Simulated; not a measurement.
# S8La6, r2SCAN: a self-consistent calculation at fixed positions

Program: an electronic-structure code (development build), plane waves with its own PAW datasets. The cell is a known structure type with other elements put in, then strained and with its atoms displaced. It was generated, and needn't be a real material.

## Input

Lengths are in Å, energies in eV and positions fractional. Keys for the starting density, mixing and convergence are left out.

```yaml
crystal:
  lattice:
    - [-4.418631, 4.293897, 4.267036]
    - [4.477643, -4.397518, 4.42967]
    - [4.295297, 4.274184, -4.370657]
  atoms:
    - { symbol: S, position: [0.160731, 0.156797, 0.170897] }
    - { symbol: S, position: [0.84489, 0.484011, 0.988561] }
    - { symbol: S, position: [0.490447, 0.990884, 0.340275] }
    - { symbol: S, position: [0.989378, 0.848212, 0.502906] }
    - { symbol: S, position: [0.355549, 0.506555, 0.996075] }
    - { symbol: S, position: [0.654081, 0.651857, 0.656277] }
    - { symbol: S, position: [0.980046, 0.351693, 0.490083] }
    - { symbol: S, position: [0.516303, 0.025317, 0.847477] }
    - { symbol: La, position: [0.246442, 0.621655, 0.363456] }
    - { symbol: La, position: [0.367932, 0.258293, 0.606701] }
    - { symbol: La, position: [0.751822, 0.865943, 0.116056] }
    - { symbol: La, position: [0.122657, 0.751427, 0.877297] }
    - { symbol: La, position: [0.646012, 0.377411, 0.261615] }
    - { symbol: La, position: [0.87235, 0.125445, 0.742654] }
kpoints:
  mp_grid: { grid: [3, 3, 3], shift: [0.5, 0.0, 0.0] }
magnetization:
  spin_polarized: false
scf:
  occupations: { method: methfessel_paxton, width: 0.0102 }
  lower_state_search: "off"
hamiltonian:
  pseudopotentials: { kind: paw }
  xc: r2scan
basis:
  ecutwfc: 500
```

## Result

- Free energy: -44868.3962 eV per cell, -3204.8854 eV per atom (its zero depends on the PAW datasets)
- Energy extrapolated to zero smearing: -44868.3962 eV per cell
- Valence electrons: 114
- k-points at the start of the run: 14
- Spin: not polarised

Electrons near each atom are the smooth valence density's integral over a sphere (radii in Å: S 1.32, La 1.40). The spheres may overlap, only waves up to 11 Å⁻¹ are summed, and the values aren't ionic charges.

| Atom | Electrons |
|---|---|
| S 1 | 5.47 |
| S 2 | 5.46 |
| S 3 | 5.46 |
| S 4 | 5.43 |
| S 5 | 5.43 |
| S 6 | 5.47 |
| S 7 | 5.50 |
| S 8 | 5.41 |
| La 9 | 8.18 |
| La 10 | 8.21 |
| La 11 | 8.19 |
| La 12 | 8.18 |
| La 13 | 8.23 |
| La 14 | 8.19 |

Long-wave Fourier components of the smooth valence density, as its integral over the cell times exp(-iG·r), in electrons:

| h k l | d, Å | Re | Im |
|---|---|---|---|
| 1 -1 0 | 6.215 | -0.67 | -0.47 |
| 0 1 0 | 6.215 | -1.20 | -0.55 |
| 0 1 -1 | 6.175 | 0.30 | 1.60 |
| 1 0 -1 | 6.135 | 1.43 | 0.29 |
| 0 0 1 | 6.042 | -0.98 | -0.96 |
| 1 0 0 | 6.030 | 0.87 | 1.91 |
| 1 -1 -1 | 4.385 | -0.68 | -0.33 |
| 1 1 -1 | 4.347 | 2.22 | -0.15 |
| 1 -1 1 | 4.282 | -1.16 | 1.34 |
| 1 -2 0 | 3.626 | 2.12 | 6.13 |
| 0 2 -1 | 3.607 | -2.00 | 6.33 |
| 1 -2 1 | 3.588 | -1.30 | -11.9 |
| 2 -1 -1 | 3.565 | -1.37 | 9.42 |
| 1 1 -2 | 3.542 | -1.72 | -6.23 |

This state isn't known to be the ground state.
